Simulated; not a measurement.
# Pd4Mg2Al, PBE0: a self-consistent calculation at fixed positions

Program: an electronic-structure code (development build), plane waves with its own PAW datasets. The cell is a crystal's, with a point defect. It was generated, and needn't be a real material.

## Input

Lengths are in Å, energies in eV and positions fractional. Keys for the starting density, mixing and convergence are left out.

```yaml
crystal:
  lattice:
    - [-0.039945, 3.45756, -0.019603]
    - [3.471105, -0.039945, 0.01449]
    - [1.680608, 1.75612, -8.402047]
  atoms:
    - { symbol: Pd, position: [0.993975, 0.025214, 0.985962] }
    - { symbol: Mg, position: [0.178937, 0.200039, 0.645073] }
    - { symbol: Mg, position: [0.802612, 0.804441, 0.376743] }
    - { symbol: Pd, position: [0.609298, 0.100904, 0.828087] }
    - { symbol: Pd, position: [0.081452, 0.581801, 0.819888] }
    - { symbol: Pd, position: [0.410897, 0.93203, 0.17182] }
    - { symbol: Al, position: [0.48646, 0.516757, 0.004534] }
kpoints:
  mp_grid: { grid: [4, 4, 1], shift: [0, 0, 0] }
magnetization:
  spin_polarized: false
scf:
  occupations: { method: cold, width: 0.0144 }
hamiltonian:
  pseudopotentials: { kind: paw }
  xc: pbe0
basis:
  ecutwfc: 420
```

## Result

The hybrid ran on the mesh above. Its free energy and density were then corrected to a 5×5×2 mesh, by adding the change that a PBE run showed between the two meshes.

- Free energy: -32275.5651 eV per cell, -4610.7950 eV per atom (its zero depends on the PAW datasets)
- Valence electrons: 95
- k-points at the start of the run: 10
- Spin: not polarised

Electrons near each atom are the smooth valence density's integral over a sphere (radii in Å: Pd 1.40, Mg 1.40, Al 1.40). The spheres may overlap, only waves up to 11 Å⁻¹ are summed, and the values aren't ionic charges.

| Atom | Electrons |
|---|---|
| Pd 1 | 19.38 |
| Mg 2 | 9.94 |
| Mg 3 | 9.04 |
| Pd 4 | 19.05 |
| Pd 5 | 18.88 |
| Pd 6 | 18.08 |
| Al 7 | 3.95 |

Long-wave Fourier components of the smooth valence density, as its integral over the cell times exp(-iG·r), in electrons:

| h k l | d, Å | Re | Im |
|---|---|---|---|
| 0 0 1 | 8.399 | 30.1 | 17.7 |
| 0 0 2 | 4.199 | -11.7 | 13.6 |
| 0 1 0 | 3.404 | 27.5 | 2.05 |
| 1 0 1 | 3.393 | 5.89 | 10.4 |
| 0 1 1 | 3.393 | 30.5 | -11.1 |
| 1 0 0 | 3.378 | 8.00 | -4.25 |
| 0 1 -1 | 2.961 | -2.33 | 8.14 |
| 1 0 2 | 2.956 | -5.58 | 14.9 |
| 0 1 2 | 2.939 | -1.82 | -8.82 |
| 1 0 -1 | 2.927 | 0.08 | -13.9 |
| 0 0 3 | 2.800 | -10.5 | -2.27 |
| 1 -1 0 | 2.478 | -6.63 | 2.10 |
| 0 1 -2 | 2.424 | 12.3 | 3.57 |
| 1 0 3 | 2.423 | 26.7 | 2.62 |

This state isn't known to be the ground state.
